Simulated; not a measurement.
# Si2Ba2Zn2, r2SCANh: a self-consistent calculation at fixed positions

Program: an electronic-structure code (development build), plane waves with its own PAW datasets. The cell is a known structure type with other elements put in, then strained and with its atoms displaced. It was generated, and needn't be a real material.

## Input

Lengths are in Å, energies in eV and positions fractional. Keys for the starting density, mixing and convergence are left out.

```yaml
crystal:
  lattice:
    - [4.576531, 0.086671, 0.077058]
    - [-2.213206, 3.83815, 0.018262]
    - [0.166927, 0.142054, 9.774357]
  atoms:
    - { symbol: Si, position: [0.328512, 0.694639, 0.255424] }
    - { symbol: Si, position: [0.642878, 0.30734, 0.767959] }
    - { symbol: Ba, position: [0.004582, 0.00233, 0.998451] }
    - { symbol: Ba, position: [0.99588, 0.989292, 0.494404] }
    - { symbol: Zn, position: [0.341848, 0.634272, 0.758378] }
    - { symbol: Zn, position: [0.671461, 0.334713, 0.242454] }
kpoints:
  mp_grid: { grid: [3, 3, 1], shift: [0, 0, 0] }
magnetization:
  spin_polarized: false
scf:
  occupations: { method: gaussian, width: 0.0254 }
hamiltonian:
  pseudopotentials: { kind: paw }
  xc: r2scanh
basis:
  ecutwfc: 500
```

## Result

The hybrid ran on the mesh above. Its free energy and density were then corrected to a 5×5×2 mesh, by adding the change that an r2SCAN run showed between the two meshes.

- Free energy: -19859.6317 eV per cell, -3309.9386 eV per atom (its zero depends on the PAW datasets)
- Valence electrons: 52
- k-points at the start of the run: 5
- Spin: not polarised

Electrons near each atom are the smooth valence density's integral over a sphere (radii in Å: Si 1.40, Ba 1.40, Zn 1.40). The spheres may overlap, only waves up to 11 Å⁻¹ are summed, and the values aren't ionic charges.

| Atom | Electrons |
|---|---|
| Si 1 | 3.16 |
| Si 2 | 3.15 |
| Ba 3 | 7.35 |
| Ba 4 | 7.33 |
| Zn 5 | 11.20 |
| Zn 6 | 11.19 |

Long-wave Fourier components of the smooth valence density, as the integral over the cell of the density times exp(-iG·r), in electrons:

| h k l | d, Å | Re | Im |
|---|---|---|---|
| 0 0 1 | 9.767 | 1.46 | -0.24 |
| 0 0 2 | 4.884 | -13.2 | 1.46 |
| 1 0 0 | 4.005 | -1.81 | 0.17 |
| 0 1 0 | 3.878 | -2.54 | -0.81 |
| 1 -1 0 | 3.876 | 0.21 | 0.53 |
| 1 0 1 | 3.764 | 12.4 | -1.10 |
| 1 0 -1 | 3.650 | -13.6 | 0.98 |
| 0 1 1 | 3.640 | -12.1 | -2.24 |
| 1 -1 1 | 3.620 | -14.4 | 2.51 |
| 1 -1 -1 | 3.585 | 13.6 | -2.51 |
| 0 1 -1 | 3.570 | 11.0 | 0.94 |
| 0 0 3 | 3.256 | -2.90 | -0.21 |
| 1 0 2 | 3.165 | 19.0 | -0.24 |
| 0 1 2 | 3.080 | 16.7 | 1.13 |

This state isn't known to be the ground state.
